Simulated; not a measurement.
# Eu2As2Mn2F2, PBE +U: a self-consistent calculation at fixed positions

Program: an electronic-structure code (development build), plane waves with its own PAW datasets. The cell is strained, with displaced atoms. It was generated, and needn't be a real material.

## Input

Lengths are in Å, energies in eV and positions fractional. Keys for the starting density, mixing and convergence are left out.

```yaml
crystal:
  lattice:
    - [4.119319, 0.022637, 0.035506]
    - [0.022637, 4.098219, -0.011976]
    - [0.07824, -0.026391, 9.04924]
  atoms:
    - { symbol: Eu, position: [0.502459, 0.952893, 0.318993], spin: 7.0 }
    - { symbol: Eu, position: [0.031722, 0.432087, 0.665849], spin: 7.0 }
    - { symbol: As, position: [0.001254, 0.522175, 0.172312] }
    - { symbol: As, position: [0.496261, 0.981962, 0.833384] }
    - { symbol: Mn, position: [0.933731, 0.046842, 0.004206], spin: 4.5 }
    - { symbol: Mn, position: [0.519797, 0.487761, 0.000639], spin: 4.5 }
    - { symbol: F, position: [0.548985, 0.413711, 0.500112] }
    - { symbol: F, position: [0.031272, 0.008689, 0.50543] }
kpoints:
  mp_grid: { grid: [5, 5, 2], shift: [0.5, 0.5, 0.5] }
magnetization:
  spin_polarized: true
scf:
  occupations: { method: fermi_dirac }
hamiltonian:
  pseudopotentials: { kind: paw }
  xc: pbe
  hubbard:
    projectors: all-electron-ortho-atomic
    sites:
      - { species: Eu, l: f, u_eff: 5.94 }
      - { species: Mn, l: d, u_eff: 2.75 }
basis:
  ecutwfc: 420
```

## Result

- Free energy: -36665.0675 eV per cell, -4583.1334 eV per atom (its zero depends on the PAW datasets)
- Energy extrapolated to zero smearing: -36665.0669 eV per cell
- Valence electrons: 108
- k-points at the start of the run: 25
- Spin: collinear
- Total spin moment of the cell: about 14.0 μB

Electrons near each atom are the smooth valence density's integral over a sphere (radii in Å: Eu 1.40, As 1.40, Mn 1.40, F 0.96). The spheres may overlap, only waves up to 11 Å⁻¹ are summed, and the values aren't ionic charges. The spin moments are the program's own, from other spheres that don't overlap.

| Atom | Electrons | Spin moment, μB |
|---|---|---|
| Eu 1 | 14.83 | 6.75 |
| Eu 2 | 14.87 | 6.62 |
| As 3 | 14.32 | -0.02 |
| As 4 | 14.31 | -0.01 |
| Mn 5 | 14.32 | 3.90 |
| Mn 6 | 14.31 | -3.95 |
| F 7 | 6.70 | -0.01 |
| F 8 | 6.71 | -0.02 |

Long-wave Fourier components of the smooth valence density, as its integral over the cell times exp(-iG·r), in electrons:

| h k l | d, Å | Re | Im |
|---|---|---|---|
| 0 0 1 | 9.048 | 14.1 | -1.12 |
| 0 0 2 | 4.524 | 9.81 | -2.14 |
| 1 0 0 | 4.119 | -1.00 | 4.48 |
| 0 1 0 | 4.098 | 0.99 | -6.47 |
| 1 0 1 | 3.773 | 0.18 | 6.55 |
| 0 1 -1 | 3.741 | -7.71 | 0.80 |
| 0 1 1 | 3.725 | 7.13 | 2.44 |
| 1 0 -1 | 3.724 | -4.78 | 6.29 |
| 1 0 2 | 3.072 | -1.24 | -27.2 |
| 0 1 -2 | 3.046 | 5.06 | -39.8 |
| 0 1 2 | 3.028 | -6.52 | 23.1 |
| 1 0 -2 | 3.020 | 1.83 | 41.1 |
| 0 0 3 | 3.016 | 8.78 | 3.51 |
| 1 1 0 | 2.921 | -7.46 | -4.04 |

This state isn't known to be the ground state.
